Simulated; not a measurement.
# Hg2Cl2F2Tl4C4, PBE: a self-consistent calculation at fixed positions

Program: an electronic-structure code (development build), plane waves with its own PAW datasets. The cell is a stack of two films. It was generated, and needn't be a real material.

## Input

Lengths are in Å, energies in eV and positions fractional. Keys for the starting density, mixing and convergence are left out.

```yaml
crystal:
  lattice:
    - [3.938524, -0.011213, 0.002212]
    - [0.011213, -3.908844, 0.018735]
    - [0.013085, -0.110848, 23.67682]
  atoms:
    - { symbol: Hg, position: [0.587589, 0.942087, 0.203385] }
    - { symbol: Hg, position: [0.030031, 0.433754, 0.084534] }
    - { symbol: Cl, position: [0.564559, 0.948214, 0.051629] }
    - { symbol: Cl, position: [0.092592, 0.517357, 0.247471] }
    - { symbol: F, position: [0.568371, 0.515571, 0.148948] }
    - { symbol: F, position: [0.035047, 0.00647, 0.153388] }
    - { symbol: Tl, position: [0.486302, 0.512647, 0.425547] }
    - { symbol: Tl, position: [0.514983, 0.555376, 0.603814] }
    - { symbol: Tl, position: [0.539205, 0.567911, 0.766215] }
    - { symbol: Tl, position: [0.496724, 0.486199, 0.939764] }
    - { symbol: C, position: [0.99063, 0.089963, 0.341058] }
    - { symbol: C, position: [0.04835, 0.998218, 0.512078] }
    - { symbol: C, position: [0.974483, 0.995018, 0.688131] }
    - { symbol: C, position: [0.064664, 0.989303, 0.858044] }
kpoints:
  mp_grid: { grid: [5, 5, 1], shift: [0.0, 0.0, 0.5] }
magnetization:
  spin_polarized: false
scf:
  occupations: { method: fermi_dirac }
  lower_state_search: "off"
hamiltonian:
  pseudopotentials: { kind: paw }
  xc: pbe
basis:
  ecutwfc: 420
```

## Result

- Free energy: -78155.9411 eV per cell, -5582.5672 eV per atom (its zero depends on the PAW datasets)
- Energy extrapolated to zero smearing: -78155.7360 eV per cell
- Valence electrons: 136
- k-points at the start of the run: 13
- Spin: not polarised

Electrons near each atom are the smooth valence density's integral over a sphere (radii in Å: Hg 1.40, Cl 1.28, F 0.96, Tl 1.40, C 1.06). The spheres may overlap, only waves up to 11 Å⁻¹ are summed, and the values aren't ionic charges.

| Atom | Electrons |
|---|---|
| Hg 1 | 18.43 |
| Hg 2 | 18.35 |
| Cl 3 | 6.13 |
| Cl 4 | 6.09 |
| F 5 | 6.69 |
| F 6 | 6.68 |
| Tl 7 | 11.07 |
| Tl 8 | 11.08 |
| Tl 9 | 11.07 |
| Tl 10 | 11.10 |
| C 11 | 2.88 |
| C 12 | 2.93 |
| C 13 | 2.95 |
| C 14 | 2.95 |

Long-wave Fourier components of the smooth valence density, as its integral over the cell times exp(-iG·r), in electrons:

| h k l | d, Å | Re | Im |
|---|---|---|---|
| 0 0 1 | 23.676 | 24.1 | -26.3 |
| 0 0 2 | 11.838 | -6.42 | -31.8 |
| 0 0 3 | 7.892 | -20.4 | -10.2 |
| 0 0 4 | 5.919 | -9.40 | 13.6 |
| 0 0 5 | 4.735 | 12.9 | 2.28 |
| 0 0 6 | 3.946 | -26.8 | 2.11 |
| 1 0 0 | 3.938 | -21.7 | 6.12 |
| 0 1 0 | 3.909 | -22.5 | 6.93 |
| 1 0 1 | 3.886 | 9.85 | -6.33 |
| 1 0 -1 | 3.884 | 4.35 | 10.8 |
| 0 1 1 | 3.862 | -4.65 | -16.6 |
| 0 1 -1 | 3.851 | 1.18 | 7.75 |
| 1 0 2 | 3.738 | 9.60 | -14.4 |
| 1 0 -2 | 3.736 | -2.56 | -0.27 |

This state isn't known to be the ground state.
